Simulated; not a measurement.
# Pt7Be4Te, a composed functional: a self-consistent calculation at fixed positions

Program: an electronic-structure code (development build), plane waves with its own PAW datasets. The cell is a known structure type with other elements put in, at an estimated volume. It was generated, and needn't be a real material.

## Input

Lengths are in Å, energies in eV and positions fractional. Keys for the starting density, mixing and convergence are left out.

```yaml
crystal:
  lattice:
    - [0.0, 4.33056, 4.33056]
    - [4.33056, 0.0, 4.33056]
    - [4.33056, 4.33056, 0.0]
  atoms:
    - { symbol: Pt, position: [0.75, 0.75, 0.75] }
    - { symbol: Pt, position: [0.7468, 0.2532, 0.2532] }
    - { symbol: Pt, position: [0.7468, 0.2532, 0.7468] }
    - { symbol: Pt, position: [0.2532, 0.7468, 0.7468] }
    - { symbol: Pt, position: [0.2532, 0.7468, 0.2532] }
    - { symbol: Pt, position: [0.7468, 0.7468, 0.2532] }
    - { symbol: Pt, position: [0.2532, 0.2532, 0.7468] }
    - { symbol: Be, position: [0.627, 0.627, 0.627] }
    - { symbol: Be, position: [0.119, 0.627, 0.627] }
    - { symbol: Be, position: [0.627, 0.627, 0.119] }
    - { symbol: Be, position: [0.627, 0.119, 0.627] }
    - { symbol: Te, position: [0.0, 0.0, 0.0] }
kpoints:
  mp_grid: { grid: [4, 4, 4], shift: [0.0, 0.0, 0.0] }
magnetization:
  spin_polarized: false
scf:
  occupations: { method: fermi_dirac }
  lower_state_search: "off"
hamiltonian:
  pseudopotentials: { kind: paw }
  xc: { exchange: r2scan, correlation: pbe }
basis:
  ecutwfc: 500
```

## Result

- Free energy: -95088.9577 eV per cell, -7924.0798 eV per atom (its zero depends on the PAW datasets)
- Energy extrapolated to zero smearing: -95088.8852 eV per cell
- Valence electrons: 150
- k-points at the start of the run: 8
- Spin: not polarised

Electrons near each atom are the smooth valence density's integral over a sphere (radii in Å: Pt 1.40, Be 1.31, Te 1.40). The spheres may overlap, only waves up to 11 Å⁻¹ are summed, and the values aren't ionic charges.

| Atom | Electrons |
|---|---|
| Pt 1 | 17.96 |
| Pt 2 | 17.74 |
| Pt 3 | 17.74 |
| Pt 4 | 17.74 |
| Pt 5 | 17.74 |
| Pt 6 | 17.74 |
| Pt 7 | 17.74 |
| Be 8 | 6.14 |
| Be 9 | 6.14 |
| Be 10 | 6.14 |
| Be 11 | 6.14 |
| Te 12 | 16.65 |

Long-wave Fourier components of the smooth valence density, as its integral over the cell times exp(-iG·r), in electrons:

| h k l | d, Å | Re | Im |
|---|---|---|---|
| 0 0 1 | 5.000 | 9.09 | 16.7 |
| 0 1 0 | 5.000 | 9.09 | 16.7 |
| 1 0 0 | 5.000 | 9.09 | 16.7 |
| 1 1 1 | 5.000 | 9.09 | -16.7 |
| 0 1 1 | 4.331 | 25.6 | 0.00 |
| 1 0 1 | 4.331 | 25.6 | 0.00 |
| 1 1 0 | 4.331 | 25.6 | 0.00 |
| 0 1 -1 | 3.062 | -1.59 | 0.00 |
| 1 0 -1 | 3.062 | -1.59 | 0.00 |
| 1 1 2 | 3.062 | -1.59 | 0.00 |
| 1 2 1 | 3.062 | -1.59 | 0.00 |
| 1 -1 0 | 3.062 | -1.59 | 0.00 |
| 2 1 1 | 3.062 | -1.59 | 0.00 |
| 0 1 2 | 2.611 | 9.36 | -8.80 |

This state isn't known to be the ground state.
